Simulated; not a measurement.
# KSe3Co, PBE: a self-consistent calculation at fixed positions

Program: an electronic-structure code (development build), plane waves with its own PAW datasets. The cell is a known structure type with other elements put in, at an estimated volume. It was generated, and needn't be a real material.

## Input

Lengths are in Å, energies in eV and positions fractional. Keys for the starting density, mixing and convergence are left out.

```yaml
crystal:
  lattice:
    - [4.794371, 0.0, 0.0]
    - [0.0, 4.794371, 0.0]
    - [0.0, 0.0, 4.794371]
  atoms:
    - { symbol: K, position: [0.0, 0.0, 0.0] }
    - { symbol: Se, position: [0.0, 0.5, 0.5] }
    - { symbol: Se, position: [0.5, 0.0, 0.5] }
    - { symbol: Se, position: [0.5, 0.5, 0.0] }
    - { symbol: Co, position: [0.5, 0.5, 0.5] }
kpoints:
  mp_grid: { grid: [4, 4, 4], shift: [0.5, 0.5, 0.5] }
magnetization:
  spin_polarized: false
scf:
  occupations: { method: gaussian, width: 0.0389 }
  lower_state_search: "off"
hamiltonian:
  pseudopotentials: { kind: paw }
  xc: pbe
basis:
  ecutwfc: 420
```

## Result

- Free energy: -23071.8648 eV per cell, -4614.3730 eV per atom (its zero depends on the PAW datasets)
- Energy extrapolated to zero smearing: -23071.8558 eV per cell
- Valence electrons: 74
- k-points at the start of the run: 4
- Spin: not polarised

Electrons near each atom are the smooth valence density's integral over a sphere (radii in Å: K 1.40, Se 1.40, Co 1.39). The spheres may overlap, only waves up to 11 Å⁻¹ are summed, and the values aren't ionic charges.

| Atom | Electrons |
|---|---|
| K 1 | 7.82 |
| Se 2 | 14.91 |
| Se 3 | 14.91 |
| Se 4 | 14.91 |
| Co 5 | 16.91 |

Long-wave Fourier components of the smooth valence density, as its integral over the cell times exp(-iG·r), in electrons:

| h k l | d, Å | Re | Im |
|---|---|---|---|
| 0 0 1 | 4.794 | -21.5 | 0.00 |
| 0 1 0 | 4.794 | -21.5 | 0.00 |
| 1 0 0 | 4.794 | -21.5 | 0.00 |
| 0 1 1 | 3.390 | 7.15 | 0.00 |
| 0 1 -1 | 3.390 | 7.15 | 0.00 |
| 1 0 1 | 3.390 | 7.15 | 0.00 |
| 1 0 -1 | 3.390 | 7.15 | 0.00 |
| 1 1 0 | 3.390 | 7.15 | 0.00 |
| 1 -1 0 | 3.390 | 7.15 | 0.00 |
| 1 1 1 | 2.768 | 23.4 | 0.00 |
| 1 1 -1 | 2.768 | 23.4 | 0.00 |
| 1 -1 1 | 2.768 | 23.4 | 0.00 |
| 1 -1 -1 | 2.768 | 23.4 | 0.00 |
| 0 0 2 | 2.397 | 42.4 | 0.00 |

This state isn't known to be the ground state.
